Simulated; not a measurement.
# Ni2Bi2Sr2, PBE: a self-consistent calculation at fixed positions

Program: an electronic-structure code (development build), plane waves with its own PAW datasets. The cell is a known structure type with other elements put in, then strained and with its atoms displaced. It was generated, and needn't be a real material.

## Input

Lengths are in Å, energies in eV and positions fractional. Keys for the starting density, mixing and convergence are left out.

```yaml
crystal:
  lattice:
    - [4.513165, 0.02572, 0.056139]
    - [-2.234309, 4.014829, 0.000141]
    - [0.112112, 0.065054, 9.125226]
  atoms:
    - { symbol: Ni, position: [0.305018, 0.675895, 0.754379] }
    - { symbol: Ni, position: [0.62964, 0.32014, 0.239188] }
    - { symbol: Bi, position: [0.341617, 0.638002, 0.252507] }
    - { symbol: Bi, position: [0.655579, 0.317866, 0.739504] }
    - { symbol: Sr, position: [0.020783, 0.043438, 0.997604] }
    - { symbol: Sr, position: [0.980419, 0.01011, 0.509829] }
kpoints:
  mp_grid: { grid: [5, 5, 2], shift: [0.5, 0.0, 0.0] }
magnetization:
  spin_polarized: false
scf:
  occupations: { method: fermi_dirac }
  lower_state_search: "off"
hamiltonian:
  pseudopotentials: { kind: paw }
  xc: pbe
basis:
  ecutwfc: 420
```

## Result

- Free energy: -43563.1729 eV per cell, -7260.5288 eV per atom (its zero depends on the PAW datasets)
- Energy extrapolated to zero smearing: -43563.0697 eV per cell
- Valence electrons: 86
- k-points at the start of the run: 26
- Spin: not polarised

Electrons near each atom are the smooth valence density's integral over a sphere (radii in Å: Ni 1.38, Bi 1.40, Sr 1.40). The spheres may overlap, only waves up to 11 Å⁻¹ are summed, and the values aren't ionic charges.

| Atom | Electrons |
|---|---|
| Ni 1 | 17.45 |
| Ni 2 | 17.50 |
| Bi 3 | 13.02 |
| Bi 4 | 13.04 |
| Sr 5 | 8.01 |
| Sr 6 | 8.01 |

Long-wave Fourier components of the smooth valence density, as its integral over the cell times exp(-iG·r), in electrons:

| h k l | d, Å | Re | Im |
|---|---|---|---|
| 0 0 1 | 9.123 | 0.55 | 0.69 |
| 0 0 2 | 4.561 | -40.2 | -3.03 |
| 0 1 0 | 4.027 | -12.3 | -3.75 |
| 1 0 0 | 3.955 | -14.8 | -3.41 |
| 1 -1 0 | 3.918 | -12.3 | -0.11 |
| 0 1 1 | 3.703 | -11.0 | 1.09 |
| 1 0 1 | 3.667 | 8.33 | 3.96 |
| 0 1 -1 | 3.665 | 10.2 | -3.60 |
| 1 -1 1 | 3.619 | -7.59 | -7.11 |
| 1 0 -1 | 3.592 | -9.20 | -6.85 |
| 1 -1 -1 | 3.581 | 7.22 | 6.08 |
| 0 0 3 | 3.041 | -1.89 | 0.99 |
| 0 1 2 | 3.040 | 26.0 | -0.09 |
| 1 0 2 | 3.031 | 35.1 | 4.15 |

This state isn't known to be the ground state.
